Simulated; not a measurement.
# Na2O8Pt6, a composed functional: a self-consistent calculation at fixed positions

Program: an electronic-structure code (development build), plane waves with its own PAW datasets. The cell is strained, with displaced atoms. It was generated, and needn't be a real material.

## Input

Lengths are in Å, energies in eV and positions fractional. Keys for the starting density, mixing and convergence are left out.

```yaml
crystal:
  lattice:
    - [5.644537, -0.057637, -0.049811]
    - [-0.057637, 5.666846, 0.018083]
    - [-0.049811, 0.018083, 5.587704]
  atoms:
    - { symbol: Na, position: [0.002933, 0.002064, 0.002939] }
    - { symbol: Na, position: [0.504089, 0.497039, 0.509806] }
    - { symbol: O, position: [0.252345, 0.241964, 0.260845] }
    - { symbol: O, position: [0.266115, 0.758653, 0.755328] }
    - { symbol: O, position: [0.747723, 0.76375, 0.240943] }
    - { symbol: O, position: [0.74944, 0.251632, 0.746341] }
    - { symbol: O, position: [0.748972, 0.738831, 0.741141] }
    - { symbol: O, position: [0.761014, 0.250458, 0.257948] }
    - { symbol: O, position: [0.246092, 0.267744, 0.748786] }
    - { symbol: O, position: [0.237421, 0.758765, 0.245016] }
    - { symbol: Pt, position: [0.250128, 0.000983, 0.500987] }
    - { symbol: Pt, position: [0.498131, 0.751854, 0.003316] }
    - { symbol: Pt, position: [0.756161, 0.000236, 0.499348] }
    - { symbol: Pt, position: [0.512787, 0.242607, 0.991743] }
    - { symbol: Pt, position: [0.998068, 0.506292, 0.747206] }
    - { symbol: Pt, position: [0.001616, 0.496708, 0.251803] }
kpoints:
  mp_grid: { grid: [3, 3, 3], shift: [0.5, 0.5, 0.5] }
magnetization:
  spin_polarized: false
scf:
  occupations: { method: fermi_dirac, width: 0.0301 }
  lower_state_search: "off"
hamiltonian:
  pseudopotentials: { kind: paw }
  xc: { exchange: { b88: 0.36, pbe: 0.64 }, correlation: pbe }
basis:
  ecutwfc: 420
```

## Result

- Free energy: -82732.5864 eV per cell, -5170.7867 eV per atom (its zero depends on the PAW datasets)
- Energy extrapolated to zero smearing: -82732.5686 eV per cell
- Valence electrons: 174
- k-points at the start of the run: 14
- Spin: not polarised

Electrons near each atom are the smooth valence density's integral over a sphere (radii in Å: Na 1.40, O 0.95, Pt 1.40). The spheres may overlap, only waves up to 11 Å⁻¹ are summed, and the values aren't ionic charges.

| Atom | Electrons |
|---|---|
| Na 1 | 8.55 |
| Na 2 | 8.56 |
| O 3 | 5.76 |
| O 4 | 5.82 |
| O 5 | 5.78 |
| O 6 | 5.81 |
| O 7 | 5.78 |
| O 8 | 5.82 |
| O 9 | 5.76 |
| O 10 | 5.77 |
| Pt 11 | 17.50 |
| Pt 12 | 17.56 |
| Pt 13 | 17.48 |
| Pt 14 | 17.33 |
| Pt 15 | 17.44 |
| Pt 16 | 17.38 |

Long-wave Fourier components of the smooth valence density, as its integral over the cell times exp(-iG·r), in electrons:

| h k l | d, Å | Re | Im |
|---|---|---|---|
| 0 1 0 | 5.666 | 1.19 | -0.07 |
| 1 0 0 | 5.643 | 0.80 | 1.14 |
| 0 0 1 | 5.587 | -0.90 | 0.86 |
| 1 -1 0 | 4.040 | -13.2 | -0.21 |
| 1 0 -1 | 4.006 | -12.4 | 2.34 |
| 0 1 1 | 3.990 | -10.3 | -0.93 |
| 0 1 -1 | 3.966 | -10.6 | 3.40 |
| 1 1 0 | 3.958 | -10.8 | -0.88 |
| 1 0 1 | 3.936 | -12.6 | -1.77 |
| 1 -1 -1 | 3.300 | -3.49 | 0.24 |
| 1 -1 1 | 3.247 | -0.91 | 0.59 |
| 1 1 -1 | 3.242 | 1.14 | -0.43 |
| 1 1 1 | 3.218 | 0.15 | 0.14 |
| 0 2 0 | 2.833 | 0.28 | 0.54 |

This state isn't known to be the ground state.
